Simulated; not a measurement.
# ThNi2, PBE: a self-consistent calculation at fixed positions

Program: an electronic-structure code (development build), plane waves with its own PAW datasets. The cell is a known structure type with other elements put in, then strained and with its atoms displaced. It was generated, and needn't be a real material.

## Input

Lengths are in Å, energies in eV and positions fractional. Keys for the starting density, mixing and convergence are left out.

```yaml
crystal:
  lattice:
    - [-0.005397, 3.975929, -0.011836]
    - [3.968459, -0.005397, -0.00476]
    - [1.987316, 1.999652, -4.84486]
  atoms:
    - { symbol: Th, position: [0.984098, 0.962479, 0.990082] }
    - { symbol: Ni, position: [0.759415, 0.256312, 0.481945] }
    - { symbol: Ni, position: [0.251939, 0.752725, 0.509028] }
kpoints:
  mp_grid: { grid: [5, 5, 4], shift: [0.5, 0.0, 0.0] }
magnetization:
  spin_polarized: false
scf:
  occupations: { method: fermi_dirac }
  lower_state_search: "off"
hamiltonian:
  pseudopotentials: { kind: paw }
  xc: pbe
basis:
  ecutwfc: 420
```

## Result

- Free energy: -24912.2674 eV per cell, -8304.0891 eV per atom (its zero depends on the PAW datasets)
- Energy extrapolated to zero smearing: -24912.2123 eV per cell
- Valence electrons: 48
- k-points at the start of the run: 51
- Spin: not polarised

Electrons near each atom are the smooth valence density's integral over a sphere (radii in Å: Th 1.40, Ni 1.38). The spheres may overlap, only waves up to 11 Å⁻¹ are summed, and the values aren't ionic charges.

| Atom | Electrons |
|---|---|
| Th 1 | 8.45 |
| Ni 2 | 17.22 |
| Ni 3 | 17.23 |

Long-wave Fourier components of the smooth valence density, as the integral over the cell of the density times exp(-iG·r), in electrons:

| h k l | d, Å | Re | Im |
|---|---|---|---|
| 0 0 1 | 4.837 | -24.7 | -0.44 |
| 1 0 1 | 3.685 | 7.11 | 0.84 |
| 0 1 1 | 3.675 | 2.88 | 1.56 |
| 1 0 0 | 3.670 | 5.99 | 0.50 |
| 0 1 0 | 3.668 | 4.81 | 1.24 |
| 1 -1 0 | 2.813 | -22.9 | -0.28 |
| 1 1 1 | 2.805 | -23.1 | 2.26 |
| 1 0 2 | 2.512 | -1.20 | 0.47 |
| 0 1 2 | 2.505 | 6.23 | 0.97 |
| 0 1 -1 | 2.499 | 4.80 | 0.27 |
| 1 0 -1 | 2.497 | -0.23 | 0.26 |
| 1 -1 1 | 2.434 | 26.3 | 0.33 |
| 1 1 2 | 2.433 | 25.9 | 0.84 |
| 1 -1 -1 | 2.429 | 26.2 | -1.29 |

This state isn't known to be the ground state. Spin polarisation was switched off, and a magnetic state may lie much lower.
